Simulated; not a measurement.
# Cu2Al2Se4, LDA +U: a self-consistent calculation at fixed positions

Program: an electronic-structure code (development build), plane waves with its own PAW datasets. The cell is a known structure type with other elements put in, at an estimated volume. It was generated, and needn't be a real material.

## Input

Lengths are in Å, energies in eV and positions fractional. Keys for the starting density, mixing and convergence are left out.

```yaml
crystal:
  lattice:
    - [0.0, 5.53902512, 0.0]
    - [5.53902512, 0.0, 0.0]
    - [2.76951305, 2.76951305, -5.42312699]
  atoms:
    - { symbol: Cu, position: [0.0, 0.0, 0.0] }
    - { symbol: Cu, position: [0.75, 0.25, 0.5] }
    - { symbol: Al, position: [0.5, 0.5, 0.0] }
    - { symbol: Al, position: [0.25, 0.75, 0.5] }
    - { symbol: Se, position: [0.375, 0.393, 0.75] }
    - { symbol: Se, position: [0.607, 0.125, 0.25] }
    - { symbol: Se, position: [0.875, 0.857, 0.75] }
    - { symbol: Se, position: [0.143, 0.625, 0.25] }
kpoints:
  mp_grid: { grid: [4, 4, 4], shift: [0.0, 0.0, 0.0] }
magnetization:
  spin_polarized: true
scf:
  occupations: { method: tetrahedron }
hamiltonian:
  pseudopotentials: { kind: paw }
  xc: lda
  hubbard:
    projectors: all-electron-ortho-atomic
    sites: [{ species: Cu, l: d, u_eff: 3.98 }]
    double_counting: amf
basis:
  ecutwfc: 420
```

## Result

- Free energy: -35674.8452 eV per cell, -4459.3556 eV per atom (its zero depends on the PAW datasets)
- Valence electrons: 108
- k-points at the start of the run: 13
- Spin: collinear, with every site's spin moment under 0.01 μB

Electrons near each atom are the smooth valence density's integral over a sphere (radii in Å: Cu 1.40, Al 1.40, Se 1.40). The spheres may overlap, only waves up to 11 Å⁻¹ are summed, and the values aren't ionic charges.

| Atom | Electrons |
|---|---|
| Cu 1 | 18.57 |
| Cu 2 | 18.57 |
| Al 3 | 2.50 |
| Al 4 | 2.50 |
| Se 5 | 15.28 |
| Se 6 | 15.28 |
| Se 7 | 15.28 |
| Se 8 | 15.28 |

Long-wave Fourier components of the smooth valence density, as its integral over the cell times exp(-iG·r), in electrons:

| h k l | d, Å | Re | Im |
|---|---|---|---|
| 0 1 0 | 4.933 | 13.3 | -13.3 |
| 0 1 1 | 4.933 | 13.3 | 13.3 |
| 1 0 0 | 4.933 | 13.3 | 13.3 |
| 1 0 1 | 4.933 | 13.3 | -13.3 |
| 1 1 2 | 3.175 | 31.0 | -44.9 |
| 1 -1 -1 | 3.175 | 31.0 | -44.9 |
| 1 1 0 | 3.175 | 31.0 | 44.9 |
| 1 -1 1 | 3.175 | 31.0 | 44.9 |
| 0 1 2 | 3.028 | 16.0 | -16.0 |
| 0 1 -1 | 3.028 | 16.0 | 16.0 |
| 1 0 2 | 3.028 | 16.0 | 16.0 |
| 1 0 -1 | 3.028 | 16.0 | -16.0 |
| 0 2 1 | 2.769 | -12.0 | 0.00 |
| 2 0 1 | 2.769 | -12.0 | 0.00 |

This state isn't known to be the ground state.
